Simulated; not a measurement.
# PdSbYb, a composed functional: a self-consistent calculation at fixed positions

Program: an electronic-structure code (development build), plane waves with its own PAW datasets. The cell matches entry 1538721 of the Crystallography Open Database, at 0.995 times its volume per atom.

## Input

Lengths are in Å, energies in eV and positions fractional. Keys for the starting density, mixing and convergence are left out.

```yaml
crystal:
  lattice:
    - [0.0, 3.23048549, 3.23048549]
    - [3.23048549, 0.0, 3.23048549]
    - [3.23048549, 3.23048549, 0.0]
  atoms:
    - { symbol: Pd, position: [0.0, 0.0, 0.0], spin: 1.0 }
    - { symbol: Sb, position: [0.5, 0.5, 0.5] }
    - { symbol: Yb, position: [0.25, 0.25, 0.25], spin: 1.0 }
kpoints:
  mp_grid: { grid: [5, 5, 5], shift: [0, 0, 0] }
magnetization:
  spin_polarized: true
scf:
  occupations: { method: gaussian, width: 0.047 }
  lower_state_search: full
hamiltonian:
  pseudopotentials: { kind: paw }
  xc:
    exchange: pbe
    correlation: pbe
    exx: { coeff: 0.348, omega: 0.313 }
basis:
  ecutwfc: 420
```

## Result

- Free energy: -27261.0949 eV per cell, -9087.0316 eV per atom (its zero depends on the PAW datasets)
- Valence electrons: 57
- Spin: collinear
- Total spin moment of the cell: about 0.7 μB

Electrons near each atom are the smooth valence density's integral over a sphere (radii in Å: Pd 1.40, Sb 1.40, Yb 1.40). The spheres may overlap, only waves up to 11 Å⁻¹ are summed, and the values aren't ionic charges. The spin moments are the program's own, from other spheres that don't overlap.

| Atom | Electrons | Spin moment, μB |
|---|---|---|
| Pd 1 | 17.39 | -0.12 |
| Sb 2 | 13.36 | -0.09 |
| Yb 3 | 22.12 | 0.98 |

Long-wave Fourier components of the smooth valence density, as its integral over the cell times exp(-iG·r), in electrons:

| h k l | d, Å | Re | Im |
|---|---|---|---|
| 0 0 1 | 3.730 | 3.08 | -18.2 |
| 0 1 0 | 3.730 | 3.08 | -18.2 |
| 1 0 0 | 3.730 | 3.08 | -18.2 |
| 1 1 1 | 3.730 | 3.08 | 18.2 |
| 0 1 1 | 3.231 | 4.88 | 0.00 |
| 1 0 1 | 3.231 | 4.88 | 0.00 |
| 1 1 0 | 3.231 | 4.88 | 0.00 |
| 1 -1 0 | 2.284 | 29.1 | 0.00 |
| 0 1 -1 | 2.284 | 29.1 | 0.00 |
| 1 0 -1 | 2.284 | 29.1 | 0.00 |
| 1 1 2 | 2.284 | 29.1 | 0.00 |
| 1 2 1 | 2.284 | 29.1 | 0.00 |
| 2 1 1 | 2.284 | 29.1 | 0.00 |
| 0 2 1 | 1.948 | 1.52 | 11.3 |

This state isn't known to be the ground state.
